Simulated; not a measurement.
# Zn4Ru2O10, r2SCAN: a self-consistent calculation at fixed positions

Program: an electronic-structure code (development build), plane waves with its own PAW datasets. The cell is a known structure type with other elements put in, at an estimated volume. It was generated, and needn't be a real material.

## Input

Lengths are in Å, energies in eV and positions fractional. Keys for the starting density, mixing and convergence are left out.

```yaml
crystal:
  lattice:
    - [0.0, 0.0, 5.08264]
    - [4.137015, -5.36251, 2.54132]
    - [4.137015, 5.36251, -2.54132]
  atoms:
    - { symbol: Zn, position: [0.88, 0.36644, 0.04784] }
    - { symbol: Zn, position: [0.1986, 0.63356, 0.95216] }
    - { symbol: Zn, position: [0.88, 0.95216, 0.63356] }
    - { symbol: Zn, position: [0.1986, 0.04784, 0.36644] }
    - { symbol: Ru, position: [0.3859, 0.145, 0.855] }
    - { symbol: Ru, position: [0.6759, 0.855, 0.145] }
    - { symbol: O, position: [0.1972, 0.3681, 0.9553] }
    - { symbol: O, position: [0.61, 0.6319, 0.0447] }
    - { symbol: O, position: [0.1972, 0.0447, 0.6319] }
    - { symbol: O, position: [0.61, 0.9553, 0.3681] }
    - { symbol: O, position: [0.6832, 0.163, 0.837] }
    - { symbol: O, position: [0.0092, 0.837, 0.163] }
    - { symbol: O, position: [0.0, 0.3141, 0.3141] }
    - { symbol: O, position: [0.0, 0.6859, 0.6859] }
    - { symbol: O, position: [0.44, 0.0, 0.0] }
    - { symbol: O, position: [0.528, 0.5, 0.5] }
kpoints:
  mp_grid: { grid: [4, 3, 3], shift: [0.0, 0.0, 0.0] }
magnetization:
  spin_polarized: false
scf:
  occupations: { method: methfessel_paxton, width: 0.0161 }
  lower_state_search: "off"
hamiltonian:
  pseudopotentials: { kind: paw }
  xc: r2scan
basis:
  ecutwfc: 500
```

## Result

- Free energy: -30744.5534 eV per cell, -1921.5346 eV per atom (its zero depends on the PAW datasets)
- Energy extrapolated to zero smearing: -30744.5534 eV per cell
- Valence electrons: 140
- k-points at the start of the run: 14
- Spin: not polarised

Electrons near each atom are the smooth valence density's integral over a sphere (radii in Å: Zn 1.40, Ru 1.40, O 0.95). The spheres may overlap, only waves up to 11 Å⁻¹ are summed, and the values aren't ionic charges.

| Atom | Electrons |
|---|---|
| Zn 1 | 11.88 |
| Zn 2 | 11.88 |
| Zn 3 | 11.88 |
| Zn 4 | 11.88 |
| Ru 5 | 18.90 |
| Ru 6 | 18.90 |
| O 7 | 6.04 |
| O 8 | 6.04 |
| O 9 | 6.04 |
| O 10 | 6.04 |
| O 11 | 6.04 |
| O 12 | 6.04 |
| O 13 | 5.52 |
| O 14 | 5.52 |
| O 15 | 6.33 |
| O 16 | 5.16 |

Long-wave Fourier components of the smooth valence density, as its integral over the cell times exp(-iG·r), in electrons:

| h k l | d, Å | Re | Im |
|---|---|---|---|
| 0 0 1 | 6.551 | 27.5 | 0.00 |
| 0 1 0 | 6.551 | 27.5 | 0.00 |
| 0 1 -1 | 5.362 | -25.0 | 0.00 |
| 1 0 0 | 4.593 | 5.08 | -2.08 |
| 1 1 -1 | 4.593 | 5.08 | -2.08 |
| 1 0 -1 | 4.331 | -20.3 | 1.53 |
| 1 1 0 | 4.331 | -20.3 | 1.53 |
| 0 1 1 | 4.137 | -5.39 | 0.00 |
| 1 0 1 | 3.369 | 2.23 | -1.27 |
| 1 1 -2 | 3.369 | 2.23 | -1.27 |
| 1 2 -1 | 3.369 | 2.23 | -1.27 |
| 1 -1 0 | 3.369 | 2.23 | -1.27 |
| 0 1 -2 | 3.282 | -48.1 | 0.00 |
| 0 2 -1 | 3.282 | -48.1 | 0.00 |

This state isn't known to be the ground state.
